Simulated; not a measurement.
# Cs2Fe4O8, PBEsol +U: a self-consistent calculation at fixed positions

Program: an electronic-structure code (development build), plane waves with its own PAW datasets. The cell is a known structure type with other elements put in, at an estimated volume. It was generated, and needn't be a real material.

## Input

Lengths are in Å, energies in eV and positions fractional. Keys for the starting density, mixing and convergence are left out.

```yaml
crystal:
  lattice:
    - [2.63383588, 4.56193213, 0.0]
    - [-2.63383588, 4.56193213, 0.0]
    - [0.0, 0.0, 8.87048822]
  atoms:
    - { symbol: Cs, position: [0.0, 0.0, 0.25] }
    - { symbol: Cs, position: [0.0, 0.0, 0.75] }
    - { symbol: Fe, position: [0.3333, 0.3334, 0.051], spin: 4.0 }
    - { symbol: Fe, position: [0.6666, 0.6667, 0.551], spin: -4.0 }
    - { symbol: Fe, position: [0.3333, 0.3334, 0.449], spin: 4.0 }
    - { symbol: Fe, position: [0.6667, 0.6667, 0.949], spin: -4.0 }
    - { symbol: O, position: [0.3333, 0.3334, 0.25] }
    - { symbol: O, position: [0.6666, 0.6667, 0.75] }
    - { symbol: O, position: [0.343, 0.657, 0.0] }
    - { symbol: O, position: [0.343, 0.0, 0.5] }
    - { symbol: O, position: [0.0, 0.343, 0.0] }
    - { symbol: O, position: [0.657, 0.343, 0.5] }
    - { symbol: O, position: [0.657, 0.0, 0.0] }
    - { symbol: O, position: [0.0, 0.657, 0.5] }
kpoints:
  mp_grid: { grid: [4, 4, 2], shift: [0.0, 0.0, 0.5] }
magnetization:
  spin_polarized: true
scf:
  occupations: { method: cold, width: 0.0199 }
  lower_state_search: "off"
hamiltonian:
  pseudopotentials: { kind: paw }
  xc: pbesol
  hubbard:
    projectors: all-electron-ortho-atomic
    sites: [{ species: Fe, l: d, u_eff: 2.29 }]
basis:
  ecutwfc: 420
```

## Result

- Free energy: -33446.0155 eV per cell, -2389.0011 eV per atom (its zero depends on the PAW datasets)
- Energy extrapolated to zero smearing: -33446.0155 eV per cell
- Valence electrons: 130
- k-points at the start of the run: 16
- Spin: collinear
- Total spin moment of the cell: about 0.0 μB

Electrons near each atom are the smooth valence density's integral over a sphere (radii in Å: Cs 1.40, Fe 1.40, O 0.95). The spheres may overlap, only waves up to 11 Å⁻¹ are summed, and the values aren't ionic charges. The spin moments are the program's own, from other spheres that don't overlap.

| Atom | Electrons | Spin moment, μB |
|---|---|---|
| Cs 1 | 6.76 | 0.00 |
| Cs 2 | 6.76 | 0.00 |
| Fe 3 | 17.15 | 2.99 |
| Fe 4 | 17.15 | -2.99 |
| Fe 5 | 17.15 | 2.99 |
| Fe 6 | 17.15 | -2.99 |
| O 7 | 5.73 | 0.13 |
| O 8 | 5.73 | -0.13 |
| O 9 | 5.71 | 0.00 |
| O 10 | 5.71 | 0.00 |
| O 11 | 5.71 | 0.00 |
| O 12 | 5.71 | 0.00 |
| O 13 | 5.71 | 0.00 |
| O 14 | 5.71 | 0.00 |

Long-wave Fourier components of the smooth valence density, as its integral over the cell times exp(-iG·r), in electrons:

| h k l | d, Å | Re | Im |
|---|---|---|---|
| 0 1 0 | 4.562 | -22.1 | 0.01 |
| 1 0 0 | 4.562 | -22.1 | 0.00 |
| 1 1 0 | 4.562 | -22.1 | 0.00 |
| 0 0 2 | 4.435 | 53.2 | 0.00 |
| 1 0 1 | 4.057 | -23.0 | 0.00 |
| 1 0 -1 | 4.057 | 23.0 | 0.01 |
| 0 1 1 | 4.057 | -23.0 | 0.01 |
| 0 1 -1 | 4.057 | 23.0 | -0.01 |
| 1 1 1 | 4.057 | 23.0 | 0.00 |
| 1 1 -1 | 4.057 | -23.0 | 0.01 |
| 1 0 2 | 3.180 | -21.5 | 0.00 |
| 1 0 -2 | 3.180 | -21.5 | -0.01 |
| 0 1 2 | 3.180 | -21.5 | 0.00 |
| 0 1 -2 | 3.180 | -21.5 | 0.00 |

This state isn't known to be the ground state.
